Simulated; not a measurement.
# Ir2O4, PBE: a self-consistent calculation at fixed positions

Program: an electronic-structure code (development build), plane waves with its own PAW datasets. The cell matches entry 1538153 of the Crystallography Open Database, at 1.038 times its volume per atom.

## Input

Lengths are in Å, energies in eV and positions fractional. Keys for the starting density, mixing and convergence are left out.

```yaml
crystal:
  lattice:
    - [4.555551, 0.0, 0.0]
    - [0.0, 4.555551, 0.0]
    - [0.0, 0.0, 3.185545]
  atoms:
    - { symbol: Ir, position: [0.0, 0.0, 0.0] }
    - { symbol: Ir, position: [0.5, 0.5, 0.5] }
    - { symbol: O, position: [0.311, 0.311, 0.0] }
    - { symbol: O, position: [0.189, 0.811, 0.5] }
    - { symbol: O, position: [0.689, 0.689, 0.0] }
    - { symbol: O, position: [0.811, 0.189, 0.5] }
kpoints:
  mp_grid: { grid: [4, 4, 6], shift: [0.0, 0.0, 0.5] }
magnetization:
  spin_polarized: false
scf:
  occupations: { method: fermi_dirac }
  lower_state_search: "off"
hamiltonian:
  pseudopotentials: { kind: paw }
  xc: pbe
basis:
  ecutwfc: 420
```

## Result

- Free energy: -26135.2804 eV per cell, -4355.8801 eV per atom (its zero depends on the PAW datasets)
- Energy extrapolated to zero smearing: -26135.2323 eV per cell
- Valence electrons: 58
- k-points at the start of the run: 18
- Spin: not polarised

Electrons near each atom are the smooth valence density's integral over a sphere (radii in Å: Ir 1.40, O 0.95). The spheres may overlap, only waves up to 11 Å⁻¹ are summed, and the values aren't ionic charges.

| Atom | Electrons |
|---|---|
| Ir 1 | 16.42 |
| Ir 2 | 16.42 |
| O 3 | 5.74 |
| O 4 | 5.74 |
| O 5 | 5.74 |
| O 6 | 5.74 |

Long-wave Fourier components of the smooth valence density, as its integral over the cell times exp(-iG·r), in electrons:

| h k l | d, Å | Re | Im |
|---|---|---|---|
| 1 1 0 | 3.221 | 23.3 | 0.00 |
| 1 -1 0 | 3.221 | 23.3 | 0.00 |
| 0 1 1 | 2.611 | 11.0 | 0.00 |
| 0 1 -1 | 2.611 | 11.0 | 0.00 |
| 1 0 1 | 2.611 | 11.0 | 0.00 |
| 1 0 -1 | 2.611 | 11.0 | 0.00 |
| 0 2 0 | 2.278 | 4.14 | 0.00 |
| 2 0 0 | 2.278 | 4.14 | 0.00 |
| 1 1 1 | 2.265 | -11.9 | 0.00 |
| 1 1 -1 | 2.265 | -11.9 | 0.00 |
| 1 -1 1 | 2.265 | 11.9 | 0.00 |
| 1 -1 -1 | 2.265 | 11.9 | 0.00 |
| 1 2 0 | 2.037 | 7.95 | 0.00 |
| 1 -2 0 | 2.037 | -7.95 | 0.00 |

This state isn't known to be the ground state.
